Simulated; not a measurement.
# Cu3P2O8, r2SCAN: a self-consistent calculation at fixed positions

Program: an electronic-structure code (development build), plane waves with its own PAW datasets. The cell matches entry 1200002 of the Crystallography Open Database, at 1.042 times its volume per atom.

## Input

Lengths are in Å, energies in eV and positions fractional. Keys for the starting density, mixing and convergence are left out.

```yaml
crystal:
  lattice:
    - [4.922978, 0.0, 0.0]
    - [1.96152, 4.991687, 0.0]
    - [0.328633, 1.912699, 5.964226]
  atoms:
    - { symbol: Cu, position: [0.0, 0.0, 0.0] }
    - { symbol: Cu, position: [0.29117, 0.24661, 0.30896] }
    - { symbol: Cu, position: [0.70883, 0.75339, 0.69104] }
    - { symbol: P, position: [0.34286, 0.35759, 0.74501] }
    - { symbol: P, position: [0.65714, 0.64241, 0.25499] }
    - { symbol: O, position: [0.8464, 0.3443, 0.3389] }
    - { symbol: O, position: [0.1536, 0.6557, 0.6611] }
    - { symbol: O, position: [0.3324, 0.6515, 0.1695] }
    - { symbol: O, position: [0.6676, 0.3485, 0.8305] }
    - { symbol: O, position: [0.2303, 0.2274, 0.0049] }
    - { symbol: O, position: [0.7697, 0.7726, 0.9951] }
    - { symbol: O, position: [0.3786, 0.1498, 0.6334] }
    - { symbol: O, position: [0.6214, 0.8502, 0.3666] }
kpoints:
  mp_grid: { grid: [4, 4, 3], shift: [0.5, 0.5, 0.5] }
magnetization:
  spin_polarized: false
scf:
  occupations: { method: fermi_dirac }
  lower_state_search: "off"
hamiltonian:
  pseudopotentials: { kind: paw }
  xc: r2scan
basis:
  ecutwfc: 500
```

## Result

- Free energy: -25958.5240 eV per cell, -1996.8095 eV per atom (its zero depends on the PAW datasets)
- Energy extrapolated to zero smearing: -25958.4245 eV per cell
- Valence electrons: 115
- k-points at the start of the run: 24
- Spin: not polarised

Electrons near each atom are the smooth valence density's integral over a sphere (radii in Å: Cu 1.40, P 1.39, O 0.95). The spheres may overlap, only waves up to 11 Å⁻¹ are summed, and the values aren't ionic charges.

| Atom | Electrons |
|---|---|
| Cu 1 | 18.72 |
| Cu 2 | 18.65 |
| Cu 3 | 18.65 |
| P 4 | 9.26 |
| P 5 | 9.26 |
| O 6 | 5.94 |
| O 7 | 5.94 |
| O 8 | 5.75 |
| O 9 | 5.75 |
| O 10 | 5.78 |
| O 11 | 5.78 |
| O 12 | 6.04 |
| O 13 | 6.04 |

Long-wave Fourier components of the smooth valence density, as its integral over the cell times exp(-iG·r), in electrons:

| h k l | d, Å | Re | Im |
|---|---|---|---|
| 0 0 1 | 5.964 | 7.82 | 0.00 |
| 0 1 0 | 4.753 | 9.18 | 0.00 |
| 1 0 0 | 4.572 | -0.62 | 0.00 |
| 0 1 1 | 4.436 | -6.54 | 0.00 |
| 1 1 0 | 4.143 | -22.9 | 0.00 |
| 1 1 1 | 3.789 | 20.7 | 0.00 |
| 1 0 -1 | 3.750 | 39.5 | 0.00 |
| 1 0 1 | 3.518 | -1.40 | 0.00 |
| 0 1 -1 | 3.263 | 32.2 | 0.00 |
| 1 1 -1 | 3.115 | 29.2 | 0.00 |
| 0 0 2 | 2.982 | -10.5 | 0.00 |
| 0 1 2 | 2.967 | 45.6 | 0.00 |
| 1 -1 0 | 2.818 | 40.9 | 0.00 |
| 1 -1 -1 | 2.799 | 8.97 | 0.00 |

This state isn't known to be the ground state.
